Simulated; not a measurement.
# Bi4O6, PBE: a self-consistent calculation at fixed positions

Program: an electronic-structure code (development build), plane waves with its own PAW datasets. The cell is strained, with displaced atoms. It was generated, and needn't be a real material.

## Input

Lengths are in Å, energies in eV and positions fractional. Keys for the starting density, mixing and convergence are left out.

```yaml
crystal:
  lattice:
    - [5.425523, 0.020285, 0.045717]
    - [0.020285, 5.379343, 0.013438]
    - [0.045717, 0.013438, 5.482852]
  atoms:
    - { symbol: Bi, position: [0.493708, 0.492904, 0.50203] }
    - { symbol: Bi, position: [0.506562, 0.997087, 0.999734] }
    - { symbol: Bi, position: [0.007237, 0.014613, 0.501334] }
    - { symbol: Bi, position: [0.002506, 0.505044, 0.006255] }
    - { symbol: O, position: [0.242516, 0.753146, 0.763173] }
    - { symbol: O, position: [0.260395, 0.757993, 0.253593] }
    - { symbol: O, position: [0.762105, 0.250109, 0.751638] }
    - { symbol: O, position: [0.251248, 0.242376, 0.736285] }
    - { symbol: O, position: [0.75187, 0.246814, 0.259062] }
    - { symbol: O, position: [0.739999, 0.750872, 0.255428] }
kpoints:
  mp_grid: { grid: [4, 4, 4], shift: [0.0, 0.5, 0.0] }
magnetization:
  spin_polarized: false
scf:
  occupations: { method: fermi_dirac }
  lower_state_search: "off"
hamiltonian:
  pseudopotentials: { kind: paw }
  xc: pbe
basis:
  ecutwfc: 420
```

## Result

- Free energy: -52983.7442 eV per cell, -5298.3744 eV per atom (its zero depends on the PAW datasets)
- Energy extrapolated to zero smearing: -52983.6752 eV per cell
- Valence electrons: 96
- k-points at the start of the run: 32
- Spin: not polarised

Electrons near each atom are the smooth valence density's integral over a sphere (radii in Å: Bi 1.40, O 0.95). The spheres may overlap, only waves up to 11 Å⁻¹ are summed, and the values aren't ionic charges.

| Atom | Electrons |
|---|---|
| Bi 1 | 12.70 |
| Bi 2 | 12.69 |
| Bi 3 | 12.73 |
| Bi 4 | 12.67 |
| O 5 | 5.63 |
| O 6 | 5.63 |
| O 7 | 5.64 |
| O 8 | 5.66 |
| O 9 | 5.64 |
| O 10 | 5.62 |

Long-wave Fourier components of the smooth valence density, as its integral over the cell times exp(-iG·r), in electrons:

| h k l | d, Å | Re | Im |
|---|---|---|---|
| 0 0 1 | 5.482 | -0.61 | -0.25 |
| 1 0 0 | 5.425 | 0.00 | -0.72 |
| 0 1 0 | 5.379 | 0.77 | -1.01 |
| 1 0 1 | 3.889 | 10.4 | 1.52 |
| 0 1 1 | 3.849 | 10.4 | 2.90 |
| 1 1 0 | 3.834 | 10.2 | -1.12 |
| 0 1 -1 | 3.830 | -10.4 | 2.27 |
| 1 0 -1 | 3.824 | -10.3 | 0.07 |
| 1 -1 0 | 3.806 | -10.3 | 1.16 |
| 1 1 1 | 3.165 | -32.8 | 1.55 |
| 1 -1 1 | 3.138 | -32.8 | 0.51 |
| 1 1 -1 | 3.120 | -31.7 | 0.55 |
| 1 -1 -1 | 3.114 | -34.0 | -0.45 |
| 0 0 2 | 2.741 | 3.13 | 0.18 |

This state isn't known to be the ground state.
